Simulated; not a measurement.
# AgCrSe2, r2SCANh: a self-consistent calculation at fixed positions

Program: an electronic-structure code (development build), plane waves with its own PAW datasets. The cell is strained, with displaced atoms. It was generated, and needn't be a real material.

## Input

Lengths are in Å, energies in eV and positions fractional. Keys for the starting density, mixing and convergence are left out.

```yaml
crystal:
  lattice:
    - [1.865752, 3.334157, 0.022451]
    - [-1.872844, 3.338252, 0.054867]
    - [-1.932741, 1.199852, 7.050269]
  atoms:
    - { symbol: Ag, position: [0.149084, 0.706239, 0.458051] }
    - { symbol: Cr, position: [0.001728, 0.008075, 0.995428], spin: 3.0 }
    - { symbol: Se, position: [0.281814, 0.45442, 0.809677] }
    - { symbol: Se, position: [0.723987, 0.531643, 0.194397] }
kpoints:
  mp_grid: { grid: [6, 6, 3], shift: [0, 0, 0] }
magnetization:
  spin_polarized: true
scf:
  occupations: { method: fermi_dirac }
hamiltonian:
  pseudopotentials: { kind: paw }
  xc: r2scanh
basis:
  ecutwfc: 500
```

## Result

- Free energy: -21943.8285 eV per cell, -5485.9571 eV per atom (its zero depends on the PAW datasets)
- Energy extrapolated to zero smearing: -21943.8283 eV per cell
- Valence electrons: 65
- k-points at the start of the run: 56
- Spin: collinear
- Total spin moment of the cell: about 3.0 μB

Electrons near each atom are the smooth valence density's integral over a sphere (radii in Å: Ag 1.40, Cr 1.40, Se 1.40). The spheres may overlap, only waves up to 11 Å⁻¹ are summed, and the values aren't ionic charges. The spin moments are the program's own, from other spheres that don't overlap.

| Atom | Electrons | Spin moment, μB |
|---|---|---|
| Ag 1 | 17.97 | -0.01 |
| Cr 2 | 13.14 | 3.01 |
| Se 3 | 15.21 | -0.13 |
| Se 4 | 15.16 | -0.10 |

Long-wave Fourier components of the smooth valence density, as its integral over the cell times exp(-iG·r), in electrons:

| h k l | d, Å | Re | Im |
|---|---|---|---|
| 0 0 1 | 7.019 | 6.37 | -4.29 |
| 0 0 2 | 3.510 | 4.36 | 8.06 |
| 1 1 0 | 3.282 | 16.7 | 9.94 |
| 0 1 1 | 3.238 | 13.9 | -11.7 |
| 1 0 0 | 3.218 | 13.5 | -10.7 |
| 1 1 1 | 3.202 | -17.2 | -12.8 |
| 1 0 -1 | 3.116 | -17.2 | 11.8 |
| 0 1 0 | 3.094 | -15.6 | 11.0 |
| 0 1 2 | 2.808 | 18.7 | 8.78 |
| 1 1 -1 | 2.788 | 18.1 | -7.29 |
| 1 0 1 | 2.766 | 17.1 | 7.05 |
| 1 1 2 | 2.646 | -2.21 | 11.3 |
| 1 0 -2 | 2.582 | -0.55 | -11.8 |
| 0 1 -1 | 2.547 | -2.62 | -12.4 |

This state isn't known to be the ground state.
